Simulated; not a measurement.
# Cu2P2Na4, r2SCAN: a self-consistent calculation at fixed positions

Program: an electronic-structure code (development build), plane waves with its own PAW datasets. The cell is strained, with displaced atoms. It was generated, and needn't be a real material.

## Input

Lengths are in Å, energies in eV and positions fractional. Keys for the starting density, mixing and convergence are left out.

```yaml
crystal:
  lattice:
    - [4.247201, 3.426568, 0.009762]
    - [4.231335, -3.406861, 0.018889]
    - [-0.017514, 0.00693, -5.188745]
  atoms:
    - { symbol: Cu, position: [0.487757, 0.510542, 0.997032] }
    - { symbol: Cu, position: [0.504006, 0.485743, 0.495154] }
    - { symbol: P, position: [0.201259, 0.742399, 0.782827] }
    - { symbol: P, position: [0.787725, 0.238193, 0.261349] }
    - { symbol: Na, position: [0.685412, 0.97591, 0.782036] }
    - { symbol: Na, position: [0.290088, 0.046469, 0.257279] }
    - { symbol: Na, position: [0.964748, 0.695984, 0.237533] }
    - { symbol: Na, position: [0.056673, 0.306081, 0.733993] }
kpoints:
  mp_grid: { grid: [4, 4, 4], shift: [0.0, 0.0, 0.5] }
magnetization:
  spin_polarized: false
scf:
  occupations: { method: gaussian, width: 0.1214 }
  lower_state_search: "off"
hamiltonian:
  pseudopotentials: { kind: paw }
  xc: r2scan
basis:
  ecutwfc: 500
```

## Result

- Free energy: -20738.4345 eV per cell, -2592.3043 eV per atom (its zero depends on the PAW datasets)
- Energy extrapolated to zero smearing: -20738.4345 eV per cell
- Valence electrons: 84
- k-points at the start of the run: 32
- Spin: not polarised

Electrons near each atom are the smooth valence density's integral over a sphere (radii in Å: Cu 1.40, P 1.39, Na 1.40). The spheres may overlap, only waves up to 11 Å⁻¹ are summed, and the values aren't ionic charges.

| Atom | Electrons |
|---|---|
| Cu 1 | 18.80 |
| Cu 2 | 18.68 |
| P 3 | 4.71 |
| P 4 | 4.62 |
| Na 5 | 8.32 |
| Na 6 | 8.34 |
| Na 7 | 8.39 |
| Na 8 | 8.39 |

Long-wave Fourier components of the smooth valence density, as the integral over the cell of the density times exp(-iG·r), in electrons:

| h k l | d, Å | Re | Im |
|---|---|---|---|
| 1 0 0 | 5.333 | -22.4 | -2.23 |
| 0 1 0 | 5.308 | -24.4 | -1.44 |
| 0 0 1 | 5.189 | 1.55 | -0.44 |
| 1 1 0 | 4.239 | 22.4 | 2.45 |
| 1 0 -1 | 3.723 | 3.71 | 0.58 |
| 0 1 -1 | 3.722 | -3.84 | 4.91 |
| 1 0 1 | 3.715 | -4.62 | -1.28 |
| 0 1 1 | 3.699 | 6.07 | 4.61 |
| 1 -1 0 | 3.417 | 23.5 | 0.40 |
| 1 1 -1 | 3.294 | 1.57 | 2.93 |
| 1 1 1 | 3.272 | -1.76 | 0.66 |
| 1 -1 1 | 2.857 | -25.5 | 2.73 |
| 1 -1 -1 | 2.850 | 24.1 | 5.22 |
| 2 0 0 | 2.666 | 25.8 | -1.68 |

This state isn't known to be the ground state.
